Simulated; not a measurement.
# Se2Pd2O6Ir2As4, a composed functional: a self-consistent calculation at fixed positions

Program: an electronic-structure code (development build), plane waves with its own PAW datasets. The cell is a stack of two films. It was generated, and needn't be a real material.

## Input

Lengths are in Å, energies in eV and positions fractional. Keys for the starting density, mixing and convergence are left out.

```yaml
crystal:
  lattice:
    - [6.419888, -0.330823, 0.090765]
    - [-0.322773, 6.206609, 0.047838]
    - [0.101349, 0.054748, 6.976398]
  atoms:
    - { symbol: Se, position: [0.2376, 0.120014, 0.239102] }
    - { symbol: Se, position: [0.708019, 0.504533, 0.162158] }
    - { symbol: Pd, position: [0.982901, 0.758054, 0.472058] }
    - { symbol: Pd, position: [0.487887, 0.791065, 0.469481] }
    - { symbol: O, position: [0.013264, 0.094415, 0.098579] }
    - { symbol: O, position: [0.486555, 0.499479, 0.311252] }
    - { symbol: O, position: [0.920658, 0.517863, 0.318195] }
    - { symbol: O, position: [0.427065, 0.090235, 0.089443] }
    - { symbol: O, position: [0.196608, 0.827443, 0.289048] }
    - { symbol: O, position: [0.724234, 0.777511, 0.110394] }
    - { symbol: Ir, position: [0.546533, 0.723226, 0.780518] }
    - { symbol: Ir, position: [0.080104, 0.213081, 0.799681] }
    - { symbol: As, position: [0.938259, 0.584315, 0.856116] }
    - { symbol: As, position: [0.171417, 0.832569, 0.727798] }
    - { symbol: As, position: [0.674793, 0.050996, 0.855973] }
    - { symbol: As, position: [0.414818, 0.356953, 0.714722] }
kpoints:
  mp_grid: { grid: [3, 3, 3], shift: [0.0, 0.0, 0.5] }
magnetization:
  spin_polarized: false
scf:
  occupations: { method: fermi_dirac, width: 0.0269 }
  lower_state_search: "off"
hamiltonian:
  pseudopotentials: { kind: paw }
  xc: { exchange: r2scan, correlation: pbesol }
basis:
  ecutwfc: 500
```

## Result

- Free energy: -71761.5017 eV per cell, -4485.0939 eV per atom (its zero depends on the PAW datasets)
- Energy extrapolated to zero smearing: -71761.4915 eV per cell
- Valence electrons: 198
- k-points at the start of the run: 14
- Spin: not polarised

Electrons near each atom are the smooth valence density's integral over a sphere (radii in Å: Se 1.40, Pd 1.40, O 0.95, Ir 1.40, As 1.40). The spheres may overlap, only waves up to 11 Å⁻¹ are summed, and the values aren't ionic charges.

| Atom | Electrons |
|---|---|
| Se 1 | 16.56 |
| Se 2 | 16.51 |
| Pd 3 | 17.91 |
| Pd 4 | 17.39 |
| O 5 | 5.68 |
| O 6 | 5.71 |
| O 7 | 5.79 |
| O 8 | 5.86 |
| O 9 | 5.75 |
| O 10 | 5.71 |
| Ir 11 | 16.34 |
| Ir 12 | 15.90 |
| As 13 | 14.24 |
| As 14 | 14.59 |
| As 15 | 14.09 |
| As 16 | 14.20 |

Long-wave Fourier components of the smooth valence density, as its integral over the cell times exp(-iG·r), in electrons:

| h k l | d, Å | Re | Im |
|---|---|---|---|
| 0 0 1 | 6.973 | 3.86 | 19.0 |
| 1 0 0 | 6.392 | -1.86 | -5.05 |
| 0 1 0 | 6.181 | 3.12 | 31.0 |
| 1 0 1 | 4.784 | 7.67 | 18.4 |
| 1 -1 0 | 4.693 | 18.8 | -22.8 |
| 0 1 1 | 4.667 | 1.21 | -27.8 |
| 1 0 -1 | 4.643 | 0.18 | 18.9 |
| 0 1 -1 | 4.585 | 4.88 | -33.0 |
| 1 1 0 | 4.230 | -14.2 | -26.8 |
| 1 -1 1 | 3.909 | -25.4 | -5.83 |
| 1 -1 -1 | 3.878 | 31.2 | 9.36 |
| 1 1 1 | 3.669 | -33.8 | -6.26 |
| 1 1 -1 | 3.566 | 7.98 | -10.3 |
| 0 0 2 | 3.487 | -44.4 | 17.0 |

This state isn't known to be the ground state.
